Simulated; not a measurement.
# Ni4F8, PBE +U: a self-consistent calculation at fixed positions

Program: an electronic-structure code (development build), plane waves with its own PAW datasets. The cell matches entry 2100985 of the Crystallography Open Database, at 1.026 times its volume per atom.

## Input

Lengths are in Å, energies in eV and positions fractional. Keys for the starting density, mixing and convergence are left out.

```yaml
crystal:
  lattice:
    - [4.68977385, 4.68977385, 0.0]
    - [4.68977385, -4.68977385, 0.0]
    - [0.0, 0.0, 3.11017628]
  atoms:
    - { symbol: Ni, position: [0.0, 0.0, 0.0] }
    - { symbol: Ni, position: [0.5, 0.5, 0.0] }
    - { symbol: Ni, position: [0.0, 0.5, 0.5] }
    - { symbol: Ni, position: [0.5, 0.0, 0.5] }
    - { symbol: F, position: [0.30356, 0.0, 0.0] }
    - { symbol: F, position: [0.80356, 0.5, 0.0] }
    - { symbol: F, position: [0.0, 0.19644, 0.5] }
    - { symbol: F, position: [0.5, 0.69644, 0.5] }
    - { symbol: F, position: [0.19644, 0.5, 0.0] }
    - { symbol: F, position: [0.69644, 0.0, 0.0] }
    - { symbol: F, position: [0.0, 0.80356, 0.5] }
    - { symbol: F, position: [0.5, 0.30356, 0.5] }
kpoints:
  mp_grid: { grid: [3, 3, 6], shift: [0.0, 0.0, 0.5] }
magnetization:
  spin_polarized: true
scf:
  occupations: { method: fermi_dirac }
hamiltonian:
  pseudopotentials: { kind: paw }
  xc: pbe
  hubbard:
    projectors: all-electron-ortho-atomic
    sites: [{ species: Ni, l: d, u_eff: 1.07 }]
basis:
  ecutwfc: 420
```

## Result

- Free energy: -29823.4813 eV per cell, -2485.2901 eV per atom (its zero depends on the PAW datasets)
- Energy extrapolated to zero smearing: -29823.4813 eV per cell
- Valence electrons: 128
- k-points at the start of the run: 27 (the crystal's symmetry wasn't imposed)
- Spin: collinear
- Total spin moment of the cell: about 0.0 μB

Electrons near each atom are the smooth valence density's integral over a sphere (radii in Å: Ni 1.38, F 0.96). The spheres may overlap, only waves up to 11 Å⁻¹ are summed, and the values aren't ionic charges. The spin moments are the program's own, from other spheres that don't overlap.

| Atom | Electrons | Spin moment, μB |
|---|---|---|
| Ni 1 | 17.56 | -1.65 |
| Ni 2 | 17.56 | -1.65 |
| Ni 3 | 17.56 | 1.65 |
| Ni 4 | 17.56 | 1.65 |
| F 5 | 6.73 | 0.04 |
| F 6 | 6.73 | 0.04 |
| F 7 | 6.73 | -0.04 |
| F 8 | 6.73 | -0.04 |
| F 9 | 6.73 | 0.04 |
| F 10 | 6.73 | 0.04 |
| F 11 | 6.73 | -0.04 |
| F 12 | 6.73 | -0.04 |

Long-wave Fourier components of the smooth valence density, as its integral over the cell times exp(-iG·r), in electrons:

| h k l | d, Å | Re | Im |
|---|---|---|---|
| 0 2 0 | 3.316 | 60.8 | 0.00 |
| 2 0 0 | 3.316 | 60.8 | 0.00 |
| 1 1 1 | 2.592 | 36.7 | 0.00 |
| 1 1 -1 | 2.592 | 36.7 | 0.00 |
| 1 -1 1 | 2.592 | 36.7 | 0.00 |
| 1 -1 -1 | 2.592 | 36.7 | 0.00 |
| 2 2 0 | 2.345 | 18.2 | 0.00 |
| 2 -2 0 | 2.345 | 18.2 | 0.00 |
| 0 2 1 | 2.269 | 32.1 | 0.00 |
| 0 2 -1 | 2.269 | 32.1 | 0.00 |
| 2 0 1 | 2.269 | -32.1 | 0.00 |
| 2 0 -1 | 2.269 | -32.1 | 0.00 |
| 1 3 0 | 2.097 | -19.7 | 0.00 |
| 1 -3 0 | 2.097 | -19.7 | 0.00 |

This state isn't known to be the ground state.
